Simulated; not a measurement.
# Ba2MnSbS6, r2SCAN: a self-consistent calculation at fixed positions

Program: an electronic-structure code (development build), plane waves with its own PAW datasets. The cell is a slab in vacuum. It was generated, and needn't be a real material.

## Input

Lengths are in Å, energies in eV and positions fractional. Keys for the starting density, mixing and convergence are left out.

```yaml
crystal:
  lattice:
    - [6.585371, 0.0, 0.0]
    - [3.202851, 5.455803, 0.0]
    - [0.0, 0.0, 16.770221]
  atoms:
    - { symbol: Ba, position: [0.572285, 0.496246, 0.280535] }
    - { symbol: Ba, position: [0.917328, 0.774617, 0.117137] }
    - { symbol: Mn, position: [0.211774, 0.163883, 0.194357] }
    - { symbol: Sb, position: [0.523781, 0.562619, 0.047856] }
    - { symbol: S, position: [0.092103, 0.462014, 0.28394] }
    - { symbol: S, position: [0.599861, 0.97884, 0.274389] }
    - { symbol: S, position: [0.399132, 0.843988, 0.110708] }
    - { symbol: S, position: [0.912094, 0.378803, 0.106889] }
    - { symbol: S, position: [0.371664, 0.409443, 0.108376] }
    - { symbol: S, position: [0.06754, 0.96194, 0.271953] }
kpoints:
  mp_grid: { grid: [3, 4, 1], shift: [0.0, 0.5, 0.0] }
magnetization:
  spin_polarized: true
scf:
  occupations: { method: fermi_dirac, width: 0.0196 }
hamiltonian:
  pseudopotentials: { kind: paw }
  xc: r2scan
basis:
  ecutwfc: 500
```

## Result

- Free energy: -27769.0394 eV per cell, -2776.9039 eV per atom (its zero depends on the PAW datasets)
- Energy extrapolated to zero smearing: -27769.0371 eV per cell
- Valence electrons: 86
- k-points at the start of the run: 6
- Spin: collinear
- Total spin moment of the cell: about 3.7 μB

Electrons near each atom are the smooth valence density's integral over a sphere (radii in Å: Ba 1.40, Mn 1.40, Sb 1.40, S 1.32). The spheres may overlap, only waves up to 11 Å⁻¹ are summed, and the values aren't ionic charges. The spin moments are the program's own, from other spheres that don't overlap.

| Atom | Electrons | Spin moment, μB |
|---|---|---|
| Ba 1 | 7.33 | 0.01 |
| Ba 2 | 7.54 | 0.01 |
| Mn 3 | 14.63 | 3.13 |
| Sb 4 | 14.32 | 0.00 |
| S 5 | 5.25 | 0.04 |
| S 6 | 5.15 | 0.08 |
| S 7 | 6.24 | 0.01 |
| S 8 | 5.65 | 0.02 |
| S 9 | 5.93 | 0.01 |
| S 10 | 5.22 | -0.01 |

Long-wave Fourier components of the smooth valence density, as its integral over the cell times exp(-iG·r), in electrons:

| h k l | d, Å | Re | Im |
|---|---|---|---|
| 0 0 1 | 16.770 | 35.0 | -62.5 |
| 0 0 2 | 8.385 | -18.7 | -32.8 |
| 1 0 0 | 5.679 | -7.93 | -10.1 |
| 1 1 0 | 5.597 | 0.84 | -13.9 |
| 0 0 3 | 5.590 | -3.77 | -3.20 |
| 0 1 0 | 5.456 | -10.5 | -1.26 |
| 1 0 1 | 5.379 | -18.6 | -2.88 |
| 1 0 -1 | 5.379 | 2.00 | -3.31 |
| 1 1 1 | 5.309 | -4.12 | -3.07 |
| 1 1 -1 | 5.309 | 13.8 | -13.4 |
| 0 1 1 | 5.188 | -15.9 | 4.93 |
| 0 1 -1 | 5.188 | -5.46 | 2.90 |
| 1 0 2 | 4.702 | -17.9 | 10.9 |
| 1 0 -2 | 4.702 | -2.98 | 7.77 |

This state isn't known to be the ground state.
